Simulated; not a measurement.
# Nd3GaN, PBE: a self-consistent calculation at fixed positions

Program: an electronic-structure code (development build), plane waves with its own PAW datasets. The cell is disordered. It was generated, and needn't be a real material.

## Input

Lengths are in Å, energies in eV and positions fractional. Keys for the starting density, mixing and convergence are left out.

```yaml
crystal:
  lattice:
    - [5.043801, 0.82062, -0.609781]
    - [-1.295862, 5.300666, -0.098952]
    - [0.4116, 0.669536, 4.612561]
  atoms:
    - { symbol: Nd, position: [0.642406, 0.189405, 0.055757] }
    - { symbol: Nd, position: [0.090938, 0.746072, 0.054373] }
    - { symbol: Nd, position: [0.147783, 0.295094, 0.593816] }
    - { symbol: Ga, position: [0.740025, 0.879704, 0.583099] }
    - { symbol: "N", position: [0.300537, 0.854805, 0.541988] }
kpoints:
  mp_grid: { grid: [4, 4, 4], shift: [0.0, 0.0, 0.0] }
magnetization:
  spin_polarized: false
scf:
  occupations: { method: fermi_dirac }
  lower_state_search: "off"
hamiltonian:
  pseudopotentials: { kind: paw }
  xc: pbe
basis:
  ecutwfc: 420
```

## Result

- Free energy: -26155.8279 eV per cell, -5231.1656 eV per atom (its zero depends on the PAW datasets)
- Energy extrapolated to zero smearing: -26154.9996 eV per cell
- Valence electrons: 60
- k-points at the start of the run: 36
- Spin: not polarised

Electrons near each atom are the smooth valence density's integral over a sphere (radii in Å: Nd 1.40, Ga 1.40, N 1.02). The spheres may overlap, only waves up to 11 Å⁻¹ are summed, and the values aren't ionic charges.

| Atom | Electrons |
|---|---|
| Nd 1 | 11.59 |
| Nd 2 | 11.57 |
| Nd 3 | 11.58 |
| Ga 4 | 12.03 |
| N 5 | 4.56 |

Long-wave Fourier components of the smooth valence density, as its integral over the cell times exp(-iG·r), in electrons:

| h k l | d, Å | Re | Im |
|---|---|---|---|
| 0 1 0 | 5.415 | 11.9 | 1.90 |
| 1 0 0 | 5.132 | 6.52 | 1.24 |
| 0 0 1 | 4.655 | -3.37 | 5.42 |
| 1 -1 0 | 3.873 | -4.96 | 3.90 |
| 0 1 1 | 3.719 | -3.83 | 0.14 |
| 1 1 0 | 3.592 | -4.42 | 14.5 |
| 1 0 -1 | 3.448 | -0.64 | 0.36 |
| 1 0 1 | 3.448 | -0.42 | 3.20 |
| 0 1 -1 | 3.368 | -4.11 | -4.19 |
| 1 -1 -1 | 3.088 | -6.15 | -24.4 |
| 1 1 1 | 2.939 | 17.4 | 1.38 |
| 1 -1 1 | 2.878 | -21.9 | -8.10 |
| 1 1 -1 | 2.757 | 11.4 | 16.3 |
| 0 2 0 | 2.707 | -14.9 | 10.2 |

This state isn't known to be the ground state.
